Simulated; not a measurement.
# Lu4Ru4B8, a composed functional: a self-consistent calculation at fixed positions

Program: an electronic-structure code (development build), plane waves with its own PAW datasets. The cell is disordered. It was generated, and needn't be a real material.

## Input

Lengths are in Å, energies in eV and positions fractional. Keys for the starting density, mixing and convergence are left out.

```yaml
crystal:
  lattice:
    - [5.448351, -0.365713, 0.412812]
    - [-0.529753, 5.517896, -1.26493]
    - [0.230883, -0.923249, 7.256363]
  atoms:
    - { symbol: Lu, position: [0.090656, 0.230427, 0.496629] }
    - { symbol: Lu, position: [0.992084, 0.89288, 0.739741] }
    - { symbol: Lu, position: [0.236703, 0.611396, 0.930666] }
    - { symbol: Lu, position: [0.611174, 0.435746, 0.600499] }
    - { symbol: Ru, position: [0.370753, 0.174979, 0.128963] }
    - { symbol: Ru, position: [0.927169, 0.9591, 0.132356] }
    - { symbol: Ru, position: [0.661787, 0.53206, 0.055365] }
    - { symbol: Ru, position: [0.504616, 0.963115, 0.694215] }
    - { symbol: B, position: [0.138176, 0.620256, 0.429419] }
    - { symbol: B, position: [0.726495, 0.27791, 0.258241] }
    - { symbol: B, position: [0.238353, 0.841581, 0.302104] }
    - { symbol: B, position: [0.814641, 0.270746, 0.793993] }
    - { symbol: B, position: [0.864394, 0.603141, 0.309561] }
    - { symbol: B, position: [0.74336, 0.154515, 0.99593] }
    - { symbol: B, position: [0.553447, 0.969274, 0.259293] }
    - { symbol: B, position: [0.463689, 0.631666, 0.356573] }
kpoints:
  mp_grid: { grid: [4, 4, 3], shift: [0.0, 0.5, 0.0] }
magnetization:
  spin_polarized: false
scf:
  occupations: { method: fermi_dirac }
  lower_state_search: "off"
hamiltonian:
  pseudopotentials: { kind: paw }
  xc: { exchange: rpbe, correlation: vwn5 }
basis:
  ecutwfc: 420
```

## Result

- Free energy: -84336.3770 eV per cell, -5271.0236 eV per atom (its zero depends on the PAW datasets)
- Energy extrapolated to zero smearing: -84336.2204 eV per cell
- Valence electrons: 188
- k-points at the start of the run: 24
- Spin: not polarised

Electrons near each atom are the smooth valence density's integral over a sphere (radii in Å: Lu 1.40, Ru 1.40, B 1.15). The spheres may overlap, only waves up to 11 Å⁻¹ are summed, and the values aren't ionic charges.

| Atom | Electrons |
|---|---|
| Lu 1 | 23.26 |
| Lu 2 | 23.30 |
| Lu 3 | 23.08 |
| Lu 4 | 23.23 |
| Ru 5 | 15.53 |
| Ru 6 | 15.72 |
| Ru 7 | 15.67 |
| Ru 8 | 15.16 |
| B 9 | 3.14 |
| B 10 | 3.34 |
| B 11 | 3.03 |
| B 12 | 3.18 |
| B 13 | 2.89 |
| B 14 | 3.31 |
| B 15 | 3.04 |
| B 16 | 2.79 |

Long-wave Fourier components of the smooth valence density, as its integral over the cell times exp(-iG·r), in electrons:

| h k l | d, Å | Re | Im |
|---|---|---|---|
| 0 0 1 | 6.855 | 3.48 | 22.6 |
| 1 0 0 | 5.383 | 6.66 | -5.48 |
| 0 1 0 | 5.279 | 1.26 | -4.85 |
| 0 1 -1 | 5.080 | 14.6 | 28.1 |
| 1 0 1 | 4.360 | -5.30 | -3.81 |
| 1 0 -1 | 4.118 | -4.34 | -9.04 |
| 1 -1 1 | 4.086 | -9.14 | -8.79 |
| 1 -1 0 | 4.075 | 26.3 | -13.8 |
| 0 1 1 | 3.637 | -18.0 | 27.8 |
| 1 1 0 | 3.523 | 29.9 | 2.93 |
| 0 1 -2 | 3.447 | -24.2 | -10.1 |
| 0 0 2 | 3.427 | 11.1 | -34.1 |
| 1 1 -1 | 3.398 | 18.7 | 12.5 |
| 1 -1 2 | 3.129 | -31.3 | -10.8 |

This state isn't known to be the ground state.
